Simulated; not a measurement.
# Nb2MnBa3O9, r2SCAN: a self-consistent calculation at fixed positions

Program: an electronic-structure code (development build), plane waves with its own PAW datasets. The cell is strained, with displaced atoms. It was generated, and needn't be a real material.

## Input

Lengths are in Å, energies in eV and positions fractional. Keys for the starting density, mixing and convergence are left out.

```yaml
crystal:
  lattice:
    - [2.805768, 4.750317, 0.067528]
    - [-2.965877, 4.842762, 0.154665]
    - [-0.107094, 0.157663, 6.817114]
  atoms:
    - { symbol: Nb, position: [0.337106, 0.355335, 0.175948] }
    - { symbol: Nb, position: [0.662802, 0.660869, 0.824232] }
    - { symbol: Mn, position: [0.991342, 0.990373, 0.503377] }
    - { symbol: Ba, position: [0.999314, 0.99944, 0.008222] }
    - { symbol: Ba, position: [0.328335, 0.328617, 0.676323] }
    - { symbol: Ba, position: [0.66669, 0.66556, 0.330408] }
    - { symbol: O, position: [0.491897, 0.511919, 0.989814] }
    - { symbol: O, position: [0.970469, 0.524983, 0.002916] }
    - { symbol: O, position: [0.477741, 0.003496, 0.994917] }
    - { symbol: O, position: [0.170788, 0.174922, 0.319247] }
    - { symbol: O, position: [0.645582, 0.186405, 0.313318] }
    - { symbol: O, position: [0.178543, 0.639134, 0.330406] }
    - { symbol: O, position: [0.3641, 0.829222, 0.673612] }
    - { symbol: O, position: [0.840983, 0.812169, 0.67339] }
    - { symbol: O, position: [0.821739, 0.370773, 0.677362] }
kpoints:
  mp_grid: { grid: [4, 4, 3], shift: [0.0, 0.0, 0.0] }
magnetization:
  spin_polarized: false
scf:
  occupations: { method: methfessel_paxton, width: 0.0826 }
  lower_state_search: "off"
hamiltonian:
  pseudopotentials: { kind: paw }
  xc: r2scan
basis:
  ecutwfc: 500
```

## Result

- Free energy: -36058.9203 eV per cell, -2403.9280 eV per atom (its zero depends on the PAW datasets)
- Energy extrapolated to zero smearing: -36058.9205 eV per cell
- Valence electrons: 125
- k-points at the start of the run: 26
- Spin: not polarised

Electrons near each atom are the smooth valence density's integral over a sphere (radii in Å: Nb 1.40, Mn 1.40, Ba 1.40, O 0.95). The spheres may overlap, only waves up to 11 Å⁻¹ are summed, and the values aren't ionic charges.

| Atom | Electrons |
|---|---|
| Nb 1 | 12.85 |
| Nb 2 | 13.28 |
| Mn 3 | 14.63 |
| Ba 4 | 7.46 |
| Ba 5 | 7.46 |
| Ba 6 | 7.46 |
| O 7 | 5.96 |
| O 8 | 5.86 |
| O 9 | 5.78 |
| O 10 | 5.79 |
| O 11 | 5.88 |
| O 12 | 5.85 |
| O 13 | 5.87 |
| O 14 | 5.87 |
| O 15 | 5.85 |

Long-wave Fourier components of the smooth valence density, as its integral over the cell times exp(-iG·r), in electrons:

| h k l | d, Å | Re | Im |
|---|---|---|---|
| 0 0 1 | 6.809 | -1.28 | 0.32 |
| 0 1 0 | 5.012 | -1.60 | 2.60 |
| 1 0 0 | 4.874 | 0.74 | 0.58 |
| 1 1 0 | 4.791 | 1.63 | 0.13 |
| 0 1 1 | 4.136 | -29.0 | 0.00 |
| 1 1 1 | 4.005 | 1.97 | -3.33 |
| 1 0 -1 | 3.967 | -1.15 | -0.09 |
| 1 0 1 | 3.960 | -29.0 | -0.79 |
| 0 1 -1 | 3.944 | 0.15 | -0.59 |
| 1 1 -1 | 3.837 | -28.6 | 0.06 |
| 0 0 2 | 3.405 | -1.64 | -0.47 |
| 1 -1 0 | 2.884 | 19.9 | -2.20 |
| 0 1 2 | 2.884 | 7.93 | 1.60 |
| 1 1 2 | 2.837 | 18.7 | 0.54 |

This state isn't known to be the ground state.
